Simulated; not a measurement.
# KIr2Sb2, PBE: a self-consistent calculation at fixed positions

Program: an electronic-structure code (development build), plane waves with its own PAW datasets. The cell is a known structure type with other elements put in, then strained and with its atoms displaced. It was generated, and needn't be a real material.

## Input

Lengths are in Å, energies in eV and positions fractional. Keys for the starting density, mixing and convergence are left out.

```yaml
crystal:
  lattice:
    - [0.01754, 4.166964, -0.027706]
    - [4.051402, 0.01754, -0.011245]
    - [2.05327, 2.138569, -6.757555]
  atoms:
    - { symbol: K, position: [0.003263, 0.038641, 0.989651] }
    - { symbol: Ir, position: [0.798504, 0.244442, 0.470845] }
    - { symbol: Ir, position: [0.19035, 0.809869, 0.498921] }
    - { symbol: Sb, position: [0.376105, 0.347016, 0.251303] }
    - { symbol: Sb, position: [0.627932, 0.668642, 0.726762] }
kpoints:
  mp_grid: { grid: [5, 5, 3], shift: [0.0, 0.5, 0.5] }
magnetization:
  spin_polarized: false
scf:
  occupations: { method: cold, width: 0.0535 }
  lower_state_search: "off"
hamiltonian:
  pseudopotentials: { kind: paw }
  xc: pbe
basis:
  ecutwfc: 420
```

## Result

- Free energy: -38376.1569 eV per cell, -7675.2314 eV per atom (its zero depends on the PAW datasets)
- Energy extrapolated to zero smearing: -38376.1568 eV per cell
- Valence electrons: 73
- k-points at the start of the run: 38
- Spin: not polarised

Electrons near each atom are the smooth valence density's integral over a sphere (radii in Å: K 1.40, Ir 1.40, Sb 1.40). The spheres may overlap, only waves up to 11 Å⁻¹ are summed, and the values aren't ionic charges.

| Atom | Electrons |
|---|---|
| K 1 | 7.91 |
| Ir 2 | 16.29 |
| Ir 3 | 16.36 |
| Sb 4 | 13.55 |
| Sb 5 | 13.45 |

Long-wave Fourier components of the smooth valence density, as its integral over the cell times exp(-iG·r), in electrons:

| h k l | d, Å | Re | Im |
|---|---|---|---|
| 0 0 1 | 6.737 | -24.5 | -2.51 |
| 1 0 1 | 3.996 | -14.1 | -1.32 |
| 1 0 0 | 3.966 | -0.69 | 0.34 |
| 0 1 1 | 3.886 | -18.2 | -0.89 |
| 0 1 0 | 3.874 | -0.45 | -1.76 |
| 0 0 2 | 3.369 | 7.67 | 2.17 |
| 1 0 2 | 3.075 | 22.7 | 3.11 |
| 1 0 -1 | 3.034 | 10.2 | -1.03 |
| 0 1 2 | 3.017 | 24.1 | 0.61 |
| 0 1 -1 | 3.000 | 18.0 | -2.74 |
| 1 1 1 | 2.917 | 2.63 | -0.05 |
| 1 -1 0 | 2.892 | 5.56 | -1.68 |
| 1 1 2 | 2.690 | 23.5 | 0.46 |
| 1 1 0 | 2.664 | 17.9 | -3.29 |

This state isn't known to be the ground state.
